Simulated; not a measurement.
# V2As2, r2SCAN: a self-consistent calculation at fixed positions

Program: an electronic-structure code (development build), plane waves with its own PAW datasets. The cell is a known structure type with other elements put in, at an estimated volume. It was generated, and needn't be a real material.

## Input

Lengths are in Å, energies in eV and positions fractional. Keys for the starting density, mixing and convergence are left out.

```yaml
crystal:
  lattice:
    - [5.24909158, 2.62454579, 2.62454579]
    - [2.62454579, 5.24909158, 2.62454579]
    - [2.62454579, 2.62454579, 5.24909158]
  atoms:
    - { symbol: V, position: [0.0, 0.0, 0.0], spin: 2.0 }
    - { symbol: V, position: [0.5, 0.5, 0.5], spin: -2.0 }
    - { symbol: As, position: [0.25, 0.25, 0.25] }
    - { symbol: As, position: [0.75, 0.75, 0.75] }
kpoints:
  mp_grid: { grid: [6, 6, 6], shift: [0.0, 0.0, 0.0] }
magnetization:
  spin_polarized: true
scf:
  occupations: { method: gaussian, width: 0.0251 }
hamiltonian:
  pseudopotentials: { kind: paw }
  xc: r2scan
basis:
  ecutwfc: 500
```

## Result

- Free energy: -15564.9075 eV per cell, -3891.2269 eV per atom (its zero depends on the PAW datasets)
- Energy extrapolated to zero smearing: -15564.9074 eV per cell
- Valence electrons: 56
- k-points at the start of the run: 112 (the crystal's symmetry wasn't imposed)
- Spin: collinear
- Total spin moment of the cell: about 0.0 μB

Electrons near each atom are the smooth valence density's integral over a sphere (radii in Å: V 1.40, As 1.40). The spheres may overlap, only waves up to 11 Å⁻¹ are summed, and the values aren't ionic charges. The spin moments are the program's own, from other spheres that don't overlap.

| Atom | Electrons | Spin moment, μB |
|---|---|---|
| V 1 | 11.97 | 1.98 |
| V 2 | 11.97 | -1.98 |
| As 3 | 14.34 | 0.00 |
| As 4 | 14.34 | 0.00 |

Long-wave Fourier components of the smooth valence density, as the integral over the cell of the density times exp(-iG·r), in electrons:

| h k l | d, Å | Re | Im |
|---|---|---|---|
| 0 1 1 | 3.031 | -3.59 | 0.00 |
| 1 0 1 | 3.031 | -3.58 | 0.00 |
| 1 1 0 | 3.031 | -3.62 | 0.00 |
| 2 2 2 | 3.031 | -3.58 | 0.00 |
| 1 1 2 | 2.624 | 33.1 | 0.00 |
| 1 2 1 | 2.624 | 33.3 | 0.00 |
| 2 1 1 | 2.624 | 33.3 | 0.00 |
| 0 1 -1 | 1.856 | 23.7 | 0.00 |
| 1 0 -1 | 1.856 | 23.7 | 0.00 |
| 1 -1 0 | 1.856 | 23.7 | 0.00 |
| 2 3 3 | 1.856 | 23.6 | 0.00 |
| 3 2 3 | 1.856 | 23.6 | 0.00 |
| 3 3 2 | 1.856 | 23.7 | 0.00 |
| 0 0 2 | 1.583 | -2.63 | 0.00 |

This state isn't known to be the ground state.
